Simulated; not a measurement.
# TiNaS2, PBEsol: a self-consistent calculation at fixed positions

Program: an electronic-structure code (development build), plane waves with its own PAW datasets. The cell is strained, with displaced atoms. It was generated, and needn't be a real material.

## Input

Lengths are in Å, energies in eV and positions fractional. Keys for the starting density, mixing and convergence are left out.

```yaml
crystal:
  lattice:
    - [1.665775, 2.897519, 0.000237]
    - [-1.674386, 2.902491, -0.004012]
    - [-1.663112, 0.964841, 6.616701]
  atoms:
    - { symbol: Ti, position: [0.005613, 0.007544, 0.991741] }
    - { symbol: Na, position: [0.490128, 0.002682, 0.498309] }
    - { symbol: S, position: [0.270589, 0.464699, 0.818757] }
    - { symbol: S, position: [0.724502, 0.557848, 0.162537] }
kpoints:
  mp_grid: { grid: [6, 6, 3], shift: [0.0, 0.0, 0.0] }
magnetization:
  spin_polarized: false
scf:
  occupations: { method: fermi_dirac }
  lower_state_search: "off"
hamiltonian:
  pseudopotentials: { kind: paw }
  xc: pbesol
basis:
  ecutwfc: 420
```

## Result

- Free energy: -5723.5246 eV per cell, -1430.8811 eV per atom (its zero depends on the PAW datasets)
- Energy extrapolated to zero smearing: -5723.4829 eV per cell
- Valence electrons: 33
- k-points at the start of the run: 56
- Spin: not polarised

Electrons near each atom are the smooth valence density's integral over a sphere (radii in Å: Ti 1.40, Na 1.40, S 1.32). The spheres may overlap, only waves up to 11 Å⁻¹ are summed, and the values aren't ionic charges.

| Atom | Electrons |
|---|---|
| Ti 1 | 12.03 |
| Na 2 | 8.30 |
| S 3 | 5.75 |
| S 4 | 5.75 |

Long-wave Fourier components of the smooth valence density, as its integral over the cell times exp(-iG·r), in electrons:

| h k l | d, Å | Re | Im |
|---|---|---|---|
| 0 0 1 | 6.619 | 7.21 | 0.75 |
| 0 0 2 | 3.310 | 11.2 | 0.54 |
| 1 1 0 | 2.870 | -0.17 | -0.84 |
| 0 1 1 | 2.867 | -0.41 | 0.08 |
| 1 0 0 | 2.861 | -0.14 | -0.67 |
| 0 1 0 | 2.784 | 8.88 | -0.11 |
| 1 1 1 | 2.783 | 8.94 | 0.13 |
| 1 0 -1 | 2.774 | 8.93 | -0.08 |
| 1 1 -1 | 2.506 | 15.2 | -0.97 |
| 0 1 2 | 2.500 | 15.1 | 0.51 |
| 1 0 1 | 2.500 | 15.3 | 0.77 |
| 0 1 -1 | 2.344 | -2.23 | -0.13 |
| 1 1 2 | 2.341 | -2.31 | -0.41 |
| 1 0 -2 | 2.336 | -2.37 | -0.82 |

This state isn't known to be the ground state.
